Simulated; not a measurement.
# Cu2F4, PBEsol +U: a self-consistent calculation at fixed positions

Program: an electronic-structure code (development build), plane waves with its own PAW datasets. The cell is a known structure type with other elements put in, at an estimated volume. It was generated, and needn't be a real material.

## Input

Lengths are in Å, energies in eV and positions fractional. Keys for the starting density, mixing and convergence are left out.

```yaml
crystal:
  lattice:
    - [4.86972921, 0.0, 0.0]
    - [0.0, 4.86972921, 0.0]
    - [0.0, 0.0, 3.20112466]
  atoms:
    - { symbol: Cu, position: [0.0, 0.0, 0.0], spin: 1.0 }
    - { symbol: Cu, position: [0.5, 0.5, 0.5], spin: -1.0 }
    - { symbol: F, position: [0.304, 0.304, 0.0] }
    - { symbol: F, position: [0.696, 0.696, 0.0] }
    - { symbol: F, position: [0.804, 0.196, 0.5] }
    - { symbol: F, position: [0.196, 0.804, 0.5] }
kpoints:
  mp_grid: { grid: [4, 4, 6], shift: [0.5, 0.5, 0.5] }
magnetization:
  spin_polarized: true
scf:
  occupations: { method: fermi_dirac, width: 0.0303 }
hamiltonian:
  pseudopotentials: { kind: paw }
  xc: pbesol
  hubbard:
    projectors: all-electron-ortho-atomic
    sites: [{ species: Cu, l: d, u_eff: 6.37 }]
basis:
  ecutwfc: 420
```

## Result

- Free energy: -16374.5165 eV per cell, -2729.0861 eV per atom (its zero depends on the PAW datasets)
- Energy extrapolated to zero smearing: -16374.5165 eV per cell
- Valence electrons: 66
- k-points at the start of the run: 18
- Spin: collinear
- Total spin moment of the cell: about 0.0 μB

Electrons near each atom are the smooth valence density's integral over a sphere (radii in Å: Cu 1.40, F 0.96). The spheres may overlap, only waves up to 11 Å⁻¹ are summed, and the values aren't ionic charges. The spin moments are the program's own, from other spheres that don't overlap.

| Atom | Electrons | Spin moment, μB |
|---|---|---|
| Cu 1 | 18.25 | 0.82 |
| Cu 2 | 18.25 | -0.82 |
| F 3 | 6.69 | 0.02 |
| F 4 | 6.69 | 0.02 |
| F 5 | 6.69 | -0.02 |
| F 6 | 6.69 | -0.02 |

Long-wave Fourier components of the smooth valence density, as its integral over the cell times exp(-iG·r), in electrons:

| h k l | d, Å | Re | Im |
|---|---|---|---|
| 1 1 0 | 3.443 | 32.7 | 0.00 |
| 1 -1 0 | 3.443 | 32.7 | 0.00 |
| 0 1 1 | 2.675 | 20.4 | 0.00 |
| 0 1 -1 | 2.675 | 20.4 | 0.00 |
| 1 0 1 | 2.675 | 20.4 | 0.00 |
| 1 0 -1 | 2.675 | 20.4 | 0.00 |
| 0 2 0 | 2.435 | 11.1 | 0.00 |
| 2 0 0 | 2.435 | 11.1 | 0.00 |
| 1 1 1 | 2.345 | -16.4 | 0.00 |
| 1 1 -1 | 2.345 | -16.4 | 0.00 |
| 1 -1 1 | 2.345 | 16.4 | 0.00 |
| 1 -1 -1 | 2.345 | 16.4 | 0.00 |
| 1 2 0 | 2.178 | 10.4 | 0.00 |
| 1 -2 0 | 2.178 | -10.4 | 0.00 |

This state isn't known to be the ground state.
